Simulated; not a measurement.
# Se2Rb4, PBE: a self-consistent calculation at fixed positions

Program: an electronic-structure code (development build), plane waves with its own PAW datasets. The cell is strained, with displaced atoms. It was generated, and needn't be a real material.

## Input

Lengths are in Å, energies in eV and positions fractional. Keys for the starting density, mixing and convergence are left out.

```yaml
crystal:
  lattice:
    - [-4.054498, 7.913234, 4.160104]
    - [3.904469, 0.03127, 3.947534]
    - [3.978729, 3.940227, -0.04299]
  atoms:
    - { symbol: Se, position: [0.994421, 0.037082, 0.99971] }
    - { symbol: Se, position: [0.500483, 0.544416, 0.895792] }
    - { symbol: Rb, position: [0.130313, 0.33921, 0.247138] }
    - { symbol: Rb, position: [0.659908, 0.869682, 0.201538] }
    - { symbol: Rb, position: [0.382916, 0.109823, 0.812785] }
    - { symbol: Rb, position: [0.874979, 0.632662, 0.732913] }
kpoints:
  mp_grid: { grid: [2, 4, 4], shift: [0.0, 0.0, 0.0] }
magnetization:
  spin_polarized: false
scf:
  occupations: { method: fermi_dirac }
  lower_state_search: "off"
hamiltonian:
  pseudopotentials: { kind: paw }
  xc: pbe
basis:
  ecutwfc: 420
```

## Result

- Free energy: -24013.2568 eV per cell, -4002.2095 eV per atom (its zero depends on the PAW datasets)
- Energy extrapolated to zero smearing: -24013.2567 eV per cell
- Valence electrons: 68
- k-points at the start of the run: 20
- Spin: not polarised

Electrons near each atom are the smooth valence density's integral over a sphere (radii in Å: Se 1.40, Rb 1.40). The spheres may overlap, only waves up to 11 Å⁻¹ are summed, and the values aren't ionic charges.

| Atom | Electrons |
|---|---|
| Se 1 | 15.02 |
| Se 2 | 15.01 |
| Rb 3 | 7.48 |
| Rb 4 | 7.49 |
| Rb 5 | 7.51 |
| Rb 6 | 7.47 |

Long-wave Fourier components of the smooth valence density, as the integral over the cell of the density times exp(-iG·r), in electrons:

| h k l | d, Å | Re | Im |
|---|---|---|---|
| 1 0 0 | 9.354 | 0.86 | 1.80 |
| 0 1 0 | 4.765 | 1.75 | 0.55 |
| 1 0 1 | 4.760 | -0.41 | -9.45 |
| 0 1 1 | 4.756 | 2.27 | -9.49 |
| 2 0 0 | 4.677 | 25.2 | 1.46 |
| 0 0 1 | 4.627 | 28.4 | 8.21 |
| 1 1 1 | 4.563 | 22.5 | 2.51 |
| 1 -1 0 | 4.515 | 28.8 | 7.03 |
| 1 1 0 | 4.020 | 2.84 | -6.14 |
| 1 -1 -1 | 3.977 | 3.31 | 2.03 |
| 2 0 1 | 3.940 | 1.59 | 11.6 |
| 1 0 -1 | 3.723 | -0.04 | 8.37 |
| 2 1 1 | 3.658 | 1.55 | -4.15 |
| 2 -1 0 | 3.605 | 0.48 | 2.03 |

This state isn't known to be the ground state.
